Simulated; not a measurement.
# Pb2Cl2F2, PBEsol with spin-orbit coupling: a self-consistent calculation at fixed positions

Program: an electronic-structure code (development build), plane waves with its own PAW datasets. The cell is strained, with displaced atoms. It was generated, and needn't be a real material.

## Input

Lengths are in Å, energies in eV and positions fractional. Keys for the starting density, mixing and convergence are left out.

```yaml
crystal:
  lattice:
    - [4.047822, 0.118905, -0.000251]
    - [0.118905, 4.011354, 0.018697]
    - [-0.000442, 0.032961, 7.080274]
  atoms:
    - { symbol: Pb, position: [0.026136, 0.455891, 0.219463] }
    - { symbol: Pb, position: [0.524842, 0.036722, 0.775286] }
    - { symbol: Cl, position: [0.013316, 0.434779, 0.646515] }
    - { symbol: Cl, position: [0.538462, 0.02842, 0.337828] }
    - { symbol: F, position: [0.497794, 0.483145, 0.002964] }
    - { symbol: F, position: [0.003236, 0.982971, 0.012203] }
kpoints:
  mp_grid: { grid: [5, 5, 3], shift: [0.5, 0.5, 0.5] }
magnetization:
  noncollinear: true
  spin_orbit: true
scf:
  occupations: { method: fermi_dirac }
hamiltonian:
  pseudopotentials: { kind: paw_fr }
  xc: pbesol
basis:
  ecutwfc: 420
```

## Result

- Free energy: -27311.9587 eV per cell, -4551.9931 eV per atom (its zero depends on the PAW datasets)
- Energy extrapolated to zero smearing: -27311.9587 eV per cell
- Valence electrons: 56
- k-points at the start of the run: 38
- Spin: spinor wavefunctions, with every site's spin moment under 0.01 μB

Electrons near each atom are the smooth valence density's integral over a sphere (radii in Å: Pb 1.40, Cl 1.28, F 0.96). The spheres may overlap, only waves up to 11 Å⁻¹ are summed, and the values aren't ionic charges.

| Atom | Electrons |
|---|---|
| Pb 1 | 11.84 |
| Pb 2 | 11.82 |
| Cl 3 | 6.22 |
| Cl 4 | 6.22 |
| F 5 | 6.66 |
| F 6 | 6.65 |

Long-wave Fourier components of the smooth valence density, as its integral over the cell times exp(-iG·r), in electrons:

| h k l | d, Å | Re | Im |
|---|---|---|---|
| 0 0 1 | 7.080 | 10.7 | -0.95 |
| 1 0 0 | 4.043 | 0.11 | 0.47 |
| 0 1 0 | 4.006 | 0.45 | -7.43 |
| 0 0 2 | 3.540 | -7.52 | -1.93 |
| 1 0 -1 | 3.511 | 1.40 | 9.52 |
| 1 0 1 | 3.510 | -1.67 | -10.7 |
| 0 1 1 | 3.501 | 0.25 | 10.0 |
| 0 1 -1 | 3.473 | -0.46 | -8.57 |
| 1 1 0 | 2.933 | -9.57 | 3.32 |
| 1 -1 0 | 2.765 | -8.44 | 2.94 |
| 1 1 1 | 2.716 | 9.92 | 1.25 |
| 1 1 -1 | 2.704 | 12.5 | 1.28 |
| 0 1 2 | 2.665 | -1.62 | 12.4 |
| 1 0 -2 | 2.664 | 2.14 | 9.85 |

This state isn't known to be the ground state.
